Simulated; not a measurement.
# Ce2O4HoBr, PBE: a self-consistent calculation at fixed positions

Program: an electronic-structure code (development build), plane waves with its own PAW datasets. The cell is a known structure type with other elements put in, at an estimated volume. It was generated, and needn't be a real material.

## Input

Lengths are in Å, energies in eV and positions fractional. Keys for the starting density, mixing and convergence are left out.

```yaml
crystal:
  lattice:
    - [3.827197, 0.0, 0.0]
    - [0.0, 3.827197, 0.0]
    - [0.0, 0.0, 9.051626]
  atoms:
    - { symbol: Ce, position: [0.5, 0.5, 0.7284] }
    - { symbol: Ce, position: [0.5, 0.5, 0.2716] }
    - { symbol: O, position: [0.5, 0.0, 0.847] }
    - { symbol: O, position: [0.0, 0.5, 0.847] }
    - { symbol: O, position: [0.5, 0.0, 0.153] }
    - { symbol: O, position: [0.0, 0.5, 0.153] }
    - { symbol: Ho, position: [0.0, 0.0, 0.0] }
    - { symbol: Br, position: [0.0, 0.0, 0.5] }
kpoints:
  mp_grid: { grid: [5, 5, 2], shift: [0.5, 0.5, 0.0] }
magnetization:
  spin_polarized: false
scf:
  occupations: { method: cold, width: 0.0509 }
  lower_state_search: "off"
hamiltonian:
  pseudopotentials: { kind: paw }
  xc: pbe
basis:
  ecutwfc: 420
```

## Result

- Free energy: -29534.6924 eV per cell, -3691.8366 eV per atom (its zero depends on the PAW datasets)
- Energy extrapolated to zero smearing: -29534.6914 eV per cell
- Valence electrons: 76
- k-points at the start of the run: 12
- Spin: not polarised

Electrons near each atom are the smooth valence density's integral over a sphere (radii in Å: Ce 1.40, O 0.95, Ho 1.40, Br 1.40). The spheres may overlap, only waves up to 11 Å⁻¹ are summed, and the values aren't ionic charges.

| Atom | Electrons |
|---|---|
| Ce 1 | 9.66 |
| Ce 2 | 9.66 |
| O 3 | 5.75 |
| O 4 | 5.75 |
| O 5 | 5.75 |
| O 6 | 5.75 |
| Ho 7 | 19.09 |
| Br 8 | 6.12 |

Long-wave Fourier components of the smooth valence density, as its integral over the cell times exp(-iG·r), in electrons:

| h k l | d, Å | Re | Im |
|---|---|---|---|
| 0 0 1 | 9.052 | 24.0 | 0.00 |
| 0 0 2 | 4.526 | -0.58 | 0.00 |
| 0 1 0 | 3.827 | 6.89 | 0.00 |
| 1 0 0 | 3.827 | 6.89 | 0.00 |
| 0 1 1 | 3.525 | 12.9 | 0.00 |
| 0 1 -1 | 3.525 | 12.9 | 0.00 |
| 1 0 1 | 3.525 | 12.9 | 0.00 |
| 1 0 -1 | 3.525 | 12.9 | 0.00 |
| 0 0 3 | 3.017 | -3.22 | 0.00 |
| 0 1 2 | 2.922 | 24.7 | 0.00 |
| 0 1 -2 | 2.922 | 24.7 | 0.00 |
| 1 0 2 | 2.922 | 24.7 | 0.00 |
| 1 0 -2 | 2.922 | 24.7 | 0.00 |
| 1 1 0 | 2.706 | 5.68 | 0.00 |

This state isn't known to be the ground state.
